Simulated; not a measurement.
# Er4P8Cu4, PBE: a self-consistent calculation at fixed positions

Program: an electronic-structure code (development build), plane waves with its own PAW datasets. The cell matches entry 1531905 of the Crystallography Open Database, at 0.993 times its volume per atom.

## Input

Lengths are in Å, energies in eV and positions fractional. Keys for the starting density, mixing and convergence are left out.

```yaml
crystal:
  lattice:
    - [3.727932, 0.0, 0.0]
    - [0.0, 19.192316, 0.0]
    - [-0.005846, 0.0, 3.718954]
  atoms:
    - { symbol: Er, position: [0.2305, 0.11717, 0.7509] }
    - { symbol: Er, position: [0.2695, 0.61717, 0.7491] }
    - { symbol: Er, position: [0.7695, 0.88283, 0.2491] }
    - { symbol: Er, position: [0.7305, 0.38283, 0.2509] }
    - { symbol: P, position: [0.289, 0.9989, 0.245] }
    - { symbol: P, position: [0.211, 0.4989, 0.255] }
    - { symbol: P, position: [0.711, 0.0011, 0.755] }
    - { symbol: P, position: [0.789, 0.5011, 0.745] }
    - { symbol: Cu, position: [0.2301, 0.2514, 0.2512] }
    - { symbol: Cu, position: [0.2699, 0.7514, 0.2488] }
    - { symbol: Cu, position: [0.7699, 0.7486, 0.7488] }
    - { symbol: Cu, position: [0.7301, 0.2486, 0.7512] }
    - { symbol: P, position: [0.2309, 0.3302, 0.7522] }
    - { symbol: P, position: [0.2691, 0.8302, 0.7478] }
    - { symbol: P, position: [0.7691, 0.6698, 0.2478] }
    - { symbol: P, position: [0.7309, 0.1698, 0.2522] }
kpoints:
  mp_grid: { grid: [5, 1, 5], shift: [0.5, 0.0, 0.0] }
magnetization:
  spin_polarized: false
scf:
  occupations: { method: fermi_dirac, width: 0.0644 }
  lower_state_search: "off"
hamiltonian:
  pseudopotentials: { kind: paw }
  xc: pbe
basis:
  ecutwfc: 420
```

## Result

- Free energy: -80902.6414 eV per cell, -5056.4151 eV per atom (its zero depends on the PAW datasets)
- Energy extrapolated to zero smearing: -80902.1002 eV per cell
- Valence electrons: 204
- k-points at the start of the run: 13
- Spin: not polarised

Electrons near each atom are the smooth valence density's integral over a sphere (radii in Å: Er 1.40, P 1.39, Cu 1.40). The spheres may overlap, only waves up to 11 Å⁻¹ are summed, and the values aren't ionic charges.

| Atom | Electrons |
|---|---|
| Er 1 | 20.15 |
| Er 2 | 20.15 |
| Er 3 | 20.15 |
| Er 4 | 20.15 |
| P 5 | 4.52 |
| P 6 | 4.52 |
| P 7 | 4.52 |
| P 8 | 4.52 |
| Cu 9 | 18.92 |
| Cu 10 | 18.92 |
| Cu 11 | 18.92 |
| Cu 12 | 18.92 |
| P 13 | 4.74 |
| P 14 | 4.74 |
| P 15 | 4.74 |
| P 16 | 4.74 |

Long-wave Fourier components of the smooth valence density, as its integral over the cell times exp(-iG·r), in electrons:

| h k l | d, Å | Re | Im |
|---|---|---|---|
| 0 2 0 | 9.596 | -57.0 | 0.00 |
| 0 4 0 | 4.798 | 3.53 | 0.00 |
| 1 1 0 | 3.659 | 2.80 | 0.00 |
| 1 -1 0 | 3.659 | 2.80 | 0.00 |
| 0 1 1 | 3.651 | 0.53 | 0.00 |
| 0 1 -1 | 3.651 | 0.53 | 0.00 |
| 1 2 0 | 3.475 | -53.4 | 0.00 |
| 1 -2 0 | 3.475 | 53.4 | 0.00 |
| 0 2 1 | 3.468 | 56.3 | 0.00 |
| 0 2 -1 | 3.468 | -56.3 | 0.00 |
| 1 3 0 | 3.221 | -5.19 | 0.00 |
| 1 -3 0 | 3.221 | -5.19 | 0.00 |
| 0 3 1 | 3.215 | 0.16 | 0.00 |
| 0 3 -1 | 3.215 | 0.16 | 0.00 |

This state isn't known to be the ground state.
